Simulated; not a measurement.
# TiPbO3, r2SCAN0: a self-consistent calculation at fixed positions

Program: an electronic-structure code (development build), plane waves with its own PAW datasets. The cell is strained, with displaced atoms. It was generated, and needn't be a real material.

## Input

Lengths are in Å, energies in eV and positions fractional. Keys for the starting density, mixing and convergence are left out.

```yaml
crystal:
  lattice:
    - [3.734617, 0.078984, -0.052565]
    - [0.078984, 3.986005, -0.025435]
    - [-0.055944, -0.027069, 4.258645]
  atoms:
    - { symbol: Ti, position: [0.99483, 0.002868, 0.034234], spin: 1.0 }
    - { symbol: Pb, position: [0.506005, 0.500878, 0.505808] }
    - { symbol: O, position: [0.999219, 0.005402, 0.607152] }
    - { symbol: O, position: [0.500326, 0.002903, 0.115937] }
    - { symbol: O, position: [0.994474, 0.497507, 0.108559] }
kpoints:
  mp_grid: { grid: [3, 3, 3], shift: [0, 0, 0] }
magnetization:
  spin_polarized: true
scf:
  occupations: { method: fermi_dirac }
hamiltonian:
  pseudopotentials: { kind: paw }
  xc: r2scan0
basis:
  ecutwfc: 500
```

## Result

The hybrid ran on the mesh above. Its free energy and density were then corrected to a 5×5×4 mesh, by adding the change that an r2SCAN run showed between the two meshes.

- Free energy: -16130.3905 eV per cell, -3226.0781 eV per atom (its zero depends on the PAW datasets)
- Valence electrons: 44
- k-points at the start of the run: 14
- Spin: collinear, with every site's spin moment under 0.01 μB

Electrons near each atom are the smooth valence density's integral over a sphere (radii in Å: Ti 1.40, Pb 1.40, O 0.95). The spheres may overlap, only waves up to 11 Å⁻¹ are summed, and the values aren't ionic charges.

| Atom | Electrons |
|---|---|
| Ti 1 | 11.91 |
| Pb 2 | 11.79 |
| O 3 | 5.73 |
| O 4 | 5.82 |
| O 5 | 5.75 |

Long-wave Fourier components of the smooth valence density, as the integral over the cell of the density times exp(-iG·r), in electrons:

| h k l | d, Å | Re | Im |
|---|---|---|---|
| 0 0 1 | 4.257 | 2.78 | -5.02 |
| 0 1 0 | 3.983 | 4.29 | -0.46 |
| 1 0 0 | 3.731 | 4.27 | 0.81 |
| 0 1 -1 | 2.926 | 10.5 | -1.05 |
| 0 1 1 | 2.892 | 10.3 | 0.70 |
| 1 0 -1 | 2.844 | 10.2 | -1.12 |
| 1 1 0 | 2.780 | 9.17 | -0.46 |
| 1 0 1 | 2.769 | 10.2 | 1.22 |
| 1 -1 0 | 2.670 | 8.78 | 0.14 |
| 1 1 -1 | 2.358 | -8.67 | -5.92 |
| 1 1 1 | 2.298 | -8.31 | 6.36 |
| 1 -1 -1 | 2.273 | -8.11 | -5.75 |
| 1 -1 1 | 2.250 | -8.19 | 6.15 |
| 0 0 2 | 2.129 | 11.2 | -12.4 |

This state isn't known to be the ground state. A hybrid can settle in a wrong state on a partly filled d or f shell, so these values are doubtful.
